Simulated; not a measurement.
# Cu5Er, r2SCAN: a self-consistent calculation at fixed positions

Program: an electronic-structure code (development build), plane waves with its own PAW datasets. The cell matches entry 1524136 of the Crystallography Open Database, at 0.991 times its volume per atom.

## Input

Lengths are in Å, energies in eV and positions fractional. Keys for the starting density, mixing and convergence are left out.

```yaml
crystal:
  lattice:
    - [0.0, 3.49072122, 3.49072122]
    - [3.49072122, 0.0, 3.49072122]
    - [3.49072122, 3.49072122, 0.0]
  atoms:
    - { symbol: Cu, position: [0.625, 0.625, 0.625], spin: 1.0 }
    - { symbol: Cu, position: [0.125, 0.625, 0.625], spin: 1.0 }
    - { symbol: Cu, position: [0.625, 0.625, 0.125], spin: 1.0 }
    - { symbol: Cu, position: [0.625, 0.125, 0.625], spin: 1.0 }
    - { symbol: Cu, position: [0.25, 0.25, 0.25], spin: 1.0 }
    - { symbol: Er, position: [0.0, 0.0, 0.0], spin: 3.0 }
kpoints:
  mp_grid: { grid: [5, 5, 5], shift: [0.0, 0.0, 0.0] }
magnetization:
  spin_polarized: true
scf:
  occupations: { method: methfessel_paxton, width: 0.0478 }
hamiltonian:
  pseudopotentials: { kind: paw }
  xc: r2scan
basis:
  ecutwfc: 500
```

## Result

- Free energy: -45256.7036 eV per cell, -7542.7839 eV per atom (its zero depends on the PAW datasets)
- Energy extrapolated to zero smearing: -45256.7038 eV per cell
- Valence electrons: 117
- k-points at the start of the run: 63 (the crystal's symmetry wasn't imposed)
- Spin: collinear
- Total spin moment of the cell: about 3.9 μB

Electrons near each atom are the smooth valence density's integral over a sphere (radii in Å: Cu 1.40, Er 1.40). The spheres may overlap, only waves up to 11 Å⁻¹ are summed, and the values aren't ionic charges. The spin moments are the program's own, from other spheres that don't overlap.

| Atom | Electrons | Spin moment, μB |
|---|---|---|
| Cu 1 | 18.85 | 0.10 |
| Cu 2 | 18.85 | 0.10 |
| Cu 3 | 18.85 | 0.10 |
| Cu 4 | 18.85 | 0.10 |
| Cu 5 | 18.22 | 0.05 |
| Er 6 | 19.72 | 3.07 |

Long-wave Fourier components of the smooth valence density, as its integral over the cell times exp(-iG·r), in electrons:

| h k l | d, Å | Re | Im |
|---|---|---|---|
| 0 0 1 | 4.031 | -6.10 | 6.73 |
| 0 1 0 | 4.031 | -6.10 | 6.73 |
| 1 0 0 | 4.031 | -6.10 | 6.73 |
| 1 1 1 | 4.031 | -6.10 | -6.73 |
| 0 1 1 | 3.491 | 0.18 | 0.00 |
| 1 0 1 | 3.491 | 0.18 | 0.00 |
| 1 1 0 | 3.491 | 0.18 | 0.00 |
| 1 2 1 | 2.468 | 25.6 | 0.00 |
| 2 1 1 | 2.468 | 25.6 | 0.00 |
| 0 1 -1 | 2.468 | 25.6 | 0.00 |
| 1 0 -1 | 2.468 | 25.6 | 0.00 |
| 1 1 2 | 2.468 | 25.6 | 0.00 |
| 1 -1 0 | 2.468 | 25.6 | 0.00 |
| 1 2 2 | 2.105 | 27.4 | -28.5 |

This state isn't known to be the ground state. An open f shell has many self-consistent states, and a run often ends in a higher one.
